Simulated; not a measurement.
# Cr2F6, PBE: a self-consistent calculation at fixed positions

Program: an electronic-structure code (development build), plane waves with its own PAW datasets. The cell matches entry 2102657 of the Crystallography Open Database, at 0.990 times its volume per atom.

## Input

Lengths are in Å, energies in eV and positions fractional. Keys for the starting density, mixing and convergence are left out.

```yaml
crystal:
  lattice:
    - [2.323748, 4.024844, 0.0]
    - [-2.323748, 4.024844, 0.0]
    - [0.0, -2.683229, 4.381863]
  atoms:
    - { symbol: Cr, position: [0.0, 0.0, 0.0], spin: 3.0 }
    - { symbol: Cr, position: [0.5, 0.5, 0.5], spin: -3.0 }
    - { symbol: F, position: [0.908, 0.592, 0.75] }
    - { symbol: F, position: [0.25, 0.908, 0.75] }
    - { symbol: F, position: [0.592, 0.25, 0.75] }
    - { symbol: F, position: [0.092, 0.408, 0.25] }
    - { symbol: F, position: [0.75, 0.092, 0.25] }
    - { symbol: F, position: [0.408, 0.75, 0.25] }
kpoints:
  mp_grid: { grid: [5, 5, 4], shift: [0.0, 0.0, 0.0] }
magnetization:
  spin_polarized: true
scf:
  occupations: { method: gaussian, width: 0.0224 }
hamiltonian:
  pseudopotentials: { kind: paw }
  xc: pbe
basis:
  ecutwfc: 420
```

## Result

- Free energy: -11609.6947 eV per cell, -1451.2118 eV per atom (its zero depends on the PAW datasets)
- Energy extrapolated to zero smearing: -11609.6947 eV per cell
- Valence electrons: 70
- k-points at the start of the run: 51
- Spin: collinear
- Total spin moment of the cell: about 0.0 μB

Electrons near each atom are the smooth valence density's integral over a sphere (radii in Å: Cr 1.40, F 0.96). The spheres may overlap, only waves up to 11 Å⁻¹ are summed, and the values aren't ionic charges. The spin moments are the program's own, from other spheres that don't overlap.

| Atom | Electrons | Spin moment, μB |
|---|---|---|
| Cr 1 | 14.60 | 2.26 |
| Cr 2 | 14.60 | -2.26 |
| F 3 | 6.78 | 0.00 |
| F 4 | 6.78 | 0.00 |
| F 5 | 6.78 | 0.00 |
| F 6 | 6.78 | 0.00 |
| F 7 | 6.78 | 0.00 |
| F 8 | 6.78 | 0.00 |

Long-wave Fourier components of the smooth valence density, as its integral over the cell times exp(-iG·r), in electrons:

| h k l | d, Å | Re | Im |
|---|---|---|---|
| 1 1 0 | 3.432 | 20.9 | 0.00 |
| 0 1 -1 | 3.432 | 20.9 | 0.00 |
| 1 0 -1 | 3.432 | 20.9 | 0.00 |
| 0 1 1 | 2.546 | 15.6 | 0.00 |
| 1 0 1 | 2.546 | 15.6 | 0.00 |
| 1 1 -2 | 2.546 | 15.6 | 0.00 |
| 1 2 -1 | 2.324 | 1.62 | 0.00 |
| 2 1 -1 | 2.324 | 1.62 | 0.00 |
| 1 -1 0 | 2.324 | 1.62 | 0.00 |
| 0 0 2 | 2.191 | -11.7 | 0.00 |
| 1 2 0 | 2.053 | 21.3 | 0.00 |
| 1 2 -2 | 2.053 | -21.3 | 0.00 |
| 1 -1 1 | 2.053 | 21.3 | 0.00 |
| 1 -1 -1 | 2.053 | -21.3 | 0.00 |

This state isn't known to be the ground state.
